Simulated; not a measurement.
# La2Se4V2O2, r2SCAN: a self-consistent calculation at fixed positions

Program: an electronic-structure code (development build), plane waves with its own PAW datasets. The cell is strained, with displaced atoms. It was generated, and needn't be a real material.

## Input

Lengths are in Å, energies in eV and positions fractional. Keys for the starting density, mixing and convergence are left out.

```yaml
crystal:
  lattice:
    - [-3.8e-05, 3.870704, 0.00285]
    - [5.839497, -1.935409, 0.025982]
    - [-0.011332, -0.006187, -8.409135]
  atoms:
    - { symbol: La, position: [0.228303, 0.453683, 0.799659] }
    - { symbol: La, position: [0.789099, 0.501496, 0.198792] }
    - { symbol: Se, position: [0.94604, 0.894188, 0.811262] }
    - { symbol: Se, position: [0.034918, 0.079926, 0.207494] }
    - { symbol: Se, position: [0.68063, 0.249421, 0.536477] }
    - { symbol: Se, position: [0.346897, 0.727801, 0.480258] }
    - { symbol: V, position: [0.539393, 0.983606, 0.016301] }
    - { symbol: V, position: [0.042976, 0.020879, 0.4962] }
    - { symbol: O, position: [0.667724, 0.322646, 0.949918] }
    - { symbol: O, position: [0.350367, 0.669673, 0.031116] }
kpoints:
  mp_grid: { grid: [5, 3, 2], shift: [0.5, 0.5, 0.0] }
magnetization:
  spin_polarized: false
scf:
  occupations: { method: fermi_dirac }
  lower_state_search: "off"
hamiltonian:
  pseudopotentials: { kind: paw }
  xc: r2scan
basis:
  ecutwfc: 500
```

## Result

- Free energy: -41427.2236 eV per cell, -4142.7224 eV per atom (its zero depends on the PAW datasets)
- Energy extrapolated to zero smearing: -41427.0398 eV per cell
- Valence electrons: 124
- k-points at the start of the run: 16
- Spin: not polarised

Electrons near each atom are the smooth valence density's integral over a sphere (radii in Å: La 1.40, Se 1.40, V 1.40, O 0.95). The spheres may overlap, only waves up to 11 Å⁻¹ are summed, and the values aren't ionic charges.

| Atom | Electrons |
|---|---|
| La 1 | 8.23 |
| La 2 | 8.16 |
| Se 3 | 15.17 |
| Se 4 | 15.30 |
| Se 5 | 15.33 |
| Se 6 | 15.18 |
| V 7 | 12.52 |
| V 8 | 12.31 |
| O 9 | 5.74 |
| O 10 | 5.76 |

Long-wave Fourier components of the smooth valence density, as its integral over the cell times exp(-iG·r), in electrons:

| h k l | d, Å | Re | Im |
|---|---|---|---|
| 0 0 1 | 8.409 | -3.13 | 0.23 |
| 0 1 0 | 5.839 | 23.4 | -0.84 |
| 0 1 -1 | 4.810 | 4.70 | 5.80 |
| 0 1 1 | 4.783 | -5.01 | 0.51 |
| 0 0 2 | 4.205 | 22.7 | -0.61 |
| 1 -1 0 | 3.674 | -1.61 | 5.16 |
| 1 0 0 | 3.674 | 7.93 | 2.45 |
| 0 1 -2 | 3.422 | 15.2 | 2.44 |
| 0 1 2 | 3.402 | -6.66 | 0.84 |
| 1 0 -1 | 3.371 | -0.40 | 5.86 |
| 1 -1 1 | 3.368 | 6.39 | 1.12 |
| 1 -1 -1 | 3.366 | 1.92 | 0.98 |
| 1 0 1 | 3.363 | -5.77 | 3.72 |
| 0 2 0 | 2.920 | 5.04 | -0.36 |

This state isn't known to be the ground state.
